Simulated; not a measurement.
# Ba3Cd2Sb3, PBE: a self-consistent calculation at fixed positions

Program: an electronic-structure code (development build), plane waves with its own PAW datasets. The cell is a crystal's, with a point defect. It was generated, and needn't be a real material.

## Input

Lengths are in Å, energies in eV and positions fractional. Keys for the starting density, mixing and convergence are left out.

```yaml
crystal:
  lattice:
    - [0.025504, 4.848131, 0.018048]
    - [8.851222, -2.377341, -0.040686]
    - [2.912754, -0.011155, -7.247479]
  atoms:
    - { symbol: Ba, position: [0.12751, 0.281941, 0.412187] }
    - { symbol: Ba, position: [0.808455, 0.696005, 0.633951] }
    - { symbol: Ba, position: [0.001263, 0.98459, 0.012462] }
    - { symbol: Cd, position: [0.321947, 0.672515, 0.97844] }
    - { symbol: Cd, position: [0.661642, 0.362033, 0.010245] }
    - { symbol: Sb, position: [0.209367, 0.386445, 0.821275] }
    - { symbol: Sb, position: [0.501342, 0.010222, 0.653958] }
    - { symbol: Sb, position: [0.512785, 0.993237, 0.302544] }
kpoints:
  mp_grid: { grid: [4, 3, 3], shift: [0.0, 0.0, 0.0] }
magnetization:
  spin_polarized: false
scf:
  occupations: { method: fermi_dirac }
  lower_state_search: "off"
hamiltonian:
  pseudopotentials: { kind: paw }
  xc: pbe
basis:
  ecutwfc: 420
```

## Result

- Free energy: -53815.7368 eV per cell, -6726.9671 eV per atom (its zero depends on the PAW datasets)
- Energy extrapolated to zero smearing: -53815.6793 eV per cell
- Valence electrons: 115
- k-points at the start of the run: 19
- Spin: not polarised

Electrons near each atom are the smooth valence density's integral over a sphere (radii in Å: Ba 1.40, Cd 1.40, Sb 1.40). The spheres may overlap, only waves up to 11 Å⁻¹ are summed, and the values aren't ionic charges.

| Atom | Electrons |
|---|---|
| Ba 1 | 7.34 |
| Ba 2 | 7.37 |
| Ba 3 | 7.39 |
| Cd 4 | 18.67 |
| Cd 5 | 18.75 |
| Sb 6 | 13.21 |
| Sb 7 | 13.16 |
| Sb 8 | 13.16 |

Long-wave Fourier components of the smooth valence density, as its integral over the cell times exp(-iG·r), in electrons:

| h k l | d, Å | Re | Im |
|---|---|---|---|
| 0 1 0 | 8.212 | 0.16 | -6.57 |
| 0 0 1 | 7.237 | 26.5 | 13.0 |
| 0 1 1 | 6.858 | -29.3 | -11.9 |
| 1 0 0 | 4.665 | -24.2 | -10.1 |
| 1 -1 0 | 4.634 | -19.2 | 9.49 |
| 0 1 -1 | 4.633 | -22.8 | 11.9 |
| 0 2 1 | 4.340 | -9.58 | 7.57 |
| 1 -1 -1 | 4.120 | 2.85 | -6.09 |
| 1 0 1 | 4.112 | 4.27 | -3.19 |
| 0 2 0 | 4.106 | 8.27 | 12.7 |
| 0 1 2 | 3.896 | -11.1 | -6.82 |
| 1 0 -1 | 3.754 | -10.8 | -7.86 |
| 1 -1 1 | 3.716 | -7.34 | 5.28 |
| 1 1 0 | 3.652 | -2.79 | 3.28 |

This state isn't known to be the ground state.
